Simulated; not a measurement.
# Rh3Br3As3, a composed functional: a self-consistent calculation at fixed positions

Program: an electronic-structure code (development build), plane waves with its own PAW datasets. The cell is a known structure type with other elements put in, at an estimated volume. It was generated, and needn't be a real material.

## Input

Lengths are in Å, energies in eV and positions fractional. Keys for the starting density, mixing and convergence are left out.

```yaml
crystal:
  lattice:
    - [7.109003, 0.0, 0.0]
    - [-3.554502, 6.156582, 0.0]
    - [0.0, 0.0, 4.140237]
  atoms:
    - { symbol: Rh, position: [0.261, 0.0, 0.0] }
    - { symbol: Rh, position: [0.739, 0.739, 0.0] }
    - { symbol: Rh, position: [0.0, 0.261, 0.0] }
    - { symbol: Br, position: [0.588, 0.0, 0.5] }
    - { symbol: Br, position: [0.412, 0.412, 0.5] }
    - { symbol: Br, position: [0.0, 0.588, 0.5] }
    - { symbol: As, position: [0.0, 0.0, 0.5] }
    - { symbol: As, position: [0.3333, 0.6667, 0.0] }
    - { symbol: As, position: [0.6667, 0.3333, 0.0] }
kpoints:
  mp_grid: { grid: [3, 3, 4], shift: [0.0, 0.0, 0.0] }
magnetization:
  spin_polarized: false
scf:
  occupations: { method: fermi_dirac, width: 0.0304 }
  lower_state_search: "off"
hamiltonian:
  pseudopotentials: { kind: paw }
  xc: { exchange: r2scan, correlation: pbe }
basis:
  ecutwfc: 500
```

## Result

- Free energy: -42208.8612 eV per cell, -4689.8735 eV per atom (its zero depends on the PAW datasets)
- Energy extrapolated to zero smearing: -42208.8446 eV per cell
- Valence electrons: 117
- k-points at the start of the run: 12
- Spin: not polarised

Electrons near each atom are the smooth valence density's integral over a sphere (radii in Å: Rh 1.40, Br 1.40, As 1.40). The spheres may overlap, only waves up to 11 Å⁻¹ are summed, and the values aren't ionic charges.

| Atom | Electrons |
|---|---|
| Rh 1 | 15.98 |
| Rh 2 | 15.98 |
| Rh 3 | 15.98 |
| Br 4 | 6.06 |
| Br 5 | 6.06 |
| Br 6 | 6.06 |
| As 7 | 13.84 |
| As 8 | 13.75 |
| As 9 | 13.75 |

Long-wave Fourier components of the smooth valence density, as its integral over the cell times exp(-iG·r), in electrons:

| h k l | d, Å | Re | Im |
|---|---|---|---|
| 1 0 0 | 6.157 | 9.09 | 0.00 |
| 0 1 0 | 6.157 | 9.09 | 0.00 |
| 1 -1 0 | 6.157 | 9.07 | 0.00 |
| 0 0 1 | 4.140 | 38.3 | 0.00 |
| 1 1 0 | 3.554 | 14.6 | -18.7 |
| 2 -1 0 | 3.554 | 14.6 | 18.7 |
| 1 -2 0 | 3.554 | 14.6 | -18.7 |
| 1 0 1 | 3.436 | -8.95 | 0.00 |
| 1 0 -1 | 3.436 | -8.95 | 0.00 |
| 0 1 1 | 3.436 | -8.95 | 0.00 |
| 0 1 -1 | 3.436 | -8.95 | 0.00 |
| 1 -1 1 | 3.436 | -8.96 | 0.00 |
| 1 -1 -1 | 3.436 | -8.96 | 0.00 |
| 2 0 0 | 3.078 | -5.02 | 0.00 |

This state isn't known to be the ground state.
